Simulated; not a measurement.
# B2Ir3Hf, a composed functional: a self-consistent calculation at fixed positions

Program: an electronic-structure code (development build), plane waves with its own PAW datasets. The cell is a known structure type with other elements put in, then strained and with its atoms displaced. It was generated, and needn't be a real material.

## Input

Lengths are in Å, energies in eV and positions fractional. Keys for the starting density, mixing and convergence are left out.

```yaml
crystal:
  lattice:
    - [5.282, 0.002296, -0.001463]
    - [2.639009, -4.581555, -0.000258]
    - [0.064254, 0.000341, -3.028399]
  atoms:
    - { symbol: B, position: [0.3253, 0.332481, 0.062769] }
    - { symbol: B, position: [0.656265, 0.690034, 0.051285] }
    - { symbol: Ir, position: [0.468319, 0.51685, 0.409867] }
    - { symbol: Ir, position: [0.013957, 0.454877, 0.532254] }
    - { symbol: Ir, position: [0.529314, 0.961067, 0.496512] }
    - { symbol: Hf, position: [0.964372, 0.962891, 0.960144] }
kpoints:
  mp_grid: { grid: [4, 4, 6], shift: [0.0, 0.0, 0.5] }
magnetization:
  spin_polarized: false
scf:
  occupations: { method: gaussian, width: 0.1989 }
  lower_state_search: "off"
hamiltonian:
  pseudopotentials: { kind: paw }
  xc: { exchange: { b88: 0.11, rpw86: 0.89 }, correlation: lda }
basis:
  ecutwfc: 420
```

## Result

- Free energy: -52489.2871 eV per cell, -8748.2145 eV per atom (its zero depends on the PAW datasets)
- Energy extrapolated to zero smearing: -52489.2620 eV per cell
- Valence electrons: 83
- k-points at the start of the run: 48
- Spin: not polarised

Electrons near each atom are the smooth valence density's integral over a sphere (radii in Å: B 1.15, Ir 1.40, Hf 1.40). The spheres may overlap, only waves up to 11 Å⁻¹ are summed, and the values aren't ionic charges.

| Atom | Electrons |
|---|---|
| B 1 | 3.83 |
| B 2 | 4.00 |
| Ir 3 | 16.77 |
| Ir 4 | 16.60 |
| Ir 5 | 16.89 |
| Hf 6 | 24.10 |

Long-wave Fourier components of the smooth valence density, as its integral over the cell times exp(-iG·r), in electrons:

| h k l | d, Å | Re | Im |
|---|---|---|---|
| 0 1 0 | 4.583 | 5.86 | 6.04 |
| 1 0 0 | 4.577 | 5.82 | 3.28 |
| 1 1 0 | 4.574 | 3.71 | 7.36 |
| 0 0 1 | 3.028 | -8.85 | -0.42 |
| 1 -1 0 | 2.646 | 10.4 | 9.73 |
| 1 2 0 | 2.643 | 5.13 | 11.4 |
| 2 1 0 | 2.640 | 6.22 | 5.58 |
| 1 0 1 | 2.548 | 18.6 | 14.3 |
| 1 1 1 | 2.547 | 20.6 | 5.90 |
| 0 1 -1 | 2.527 | 20.0 | -3.67 |
| 0 1 1 | 2.526 | 20.1 | 9.75 |
| 1 0 -1 | 2.504 | 21.6 | -6.47 |
| 1 1 -1 | 2.504 | 22.0 | 9.87 |
| 0 2 0 | 2.291 | 30.9 | 12.3 |

This state isn't known to be the ground state.
